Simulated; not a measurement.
# Pb4S4, B3LYP: a self-consistent calculation at fixed positions

Program: an electronic-structure code (development build), plane waves with its own PAW datasets. The cell is a known structure type with other elements put in, then strained and with its atoms displaced. It was generated, and needn't be a real material.

## Input

Lengths are in Å, energies in eV and positions fractional. Keys for the starting density, mixing and convergence are left out.

```yaml
crystal:
  lattice:
    - [-3.970105, 3.966189, 3.444814]
    - [4.013128, -4.005948, 3.539599]
    - [3.95406, 3.989903, -3.490338]
  atoms:
    - { symbol: Pb, position: [0.776491, 0.239431, 0.519521] }
    - { symbol: Pb, position: [0.252714, 0.727794, 0.493279] }
    - { symbol: Pb, position: [0.264885, 0.263211, 0.004942] }
    - { symbol: Pb, position: [0.74513, 0.723528, 0.990704] }
    - { symbol: S, position: [0.656061, 0.159084, 0.830614] }
    - { symbol: S, position: [0.193656, 0.340605, 0.505554] }
    - { symbol: S, position: [0.301411, 0.802049, 0.133078] }
    - { symbol: S, position: [0.843212, 0.692101, 0.495161] }
kpoints:
  mp_grid: { grid: [2, 2, 2], shift: [0, 0, 0] }
magnetization:
  spin_polarized: false
scf:
  occupations: { method: cold, width: 0.107 }
hamiltonian:
  pseudopotentials: { kind: paw }
  xc: b3lyp
basis:
  ecutwfc: 420
```

## Result

The hybrid ran on the mesh above. Its free energy and density were then corrected to a 4×4×3 mesh, by adding the change that a BLYP run showed between the two meshes.

- Free energy: -51313.9392 eV per cell, -6414.2424 eV per atom (its zero depends on the PAW datasets)
- Valence electrons: 80
- k-points at the start of the run: 8
- Spin: not polarised

Electrons near each atom are the smooth valence density's integral over a sphere (radii in Å: Pb 1.40, S 1.32). The spheres may overlap, only waves up to 11 Å⁻¹ are summed, and the values aren't ionic charges.

| Atom | Electrons |
|---|---|
| Pb 1 | 12.05 |
| Pb 2 | 12.12 |
| Pb 3 | 11.76 |
| Pb 4 | 11.76 |
| S 5 | 5.33 |
| S 6 | 5.36 |
| S 7 | 5.22 |
| S 8 | 5.23 |

Long-wave Fourier components of the smooth valence density, as its integral over the cell times exp(-iG·r), in electrons:

| h k l | d, Å | Re | Im |
|---|---|---|---|
| 1 -1 0 | 5.641 | -3.72 | 2.49 |
| 0 0 1 | 5.618 | -4.12 | 1.84 |
| 0 1 0 | 5.284 | -3.66 | 0.75 |
| 0 1 -1 | 5.278 | -3.32 | -0.61 |
| 1 0 -1 | 5.220 | -0.26 | 0.59 |
| 1 0 0 | 5.219 | 0.38 | -1.14 |
| 1 -1 -1 | 3.983 | 28.4 | -4.00 |
| 1 -1 1 | 3.978 | 27.8 | -5.87 |
| 1 1 -1 | 3.492 | -20.6 | -1.29 |
| 1 -2 0 | 3.198 | -11.3 | 0.03 |
| 1 -2 1 | 3.195 | 7.69 | 0.35 |
| 0 1 1 | 3.177 | 7.63 | 1.07 |
| 0 1 -2 | 3.173 | -6.68 | 1.18 |
| 1 0 -2 | 3.162 | 7.76 | -0.91 |

This state isn't known to be the ground state.
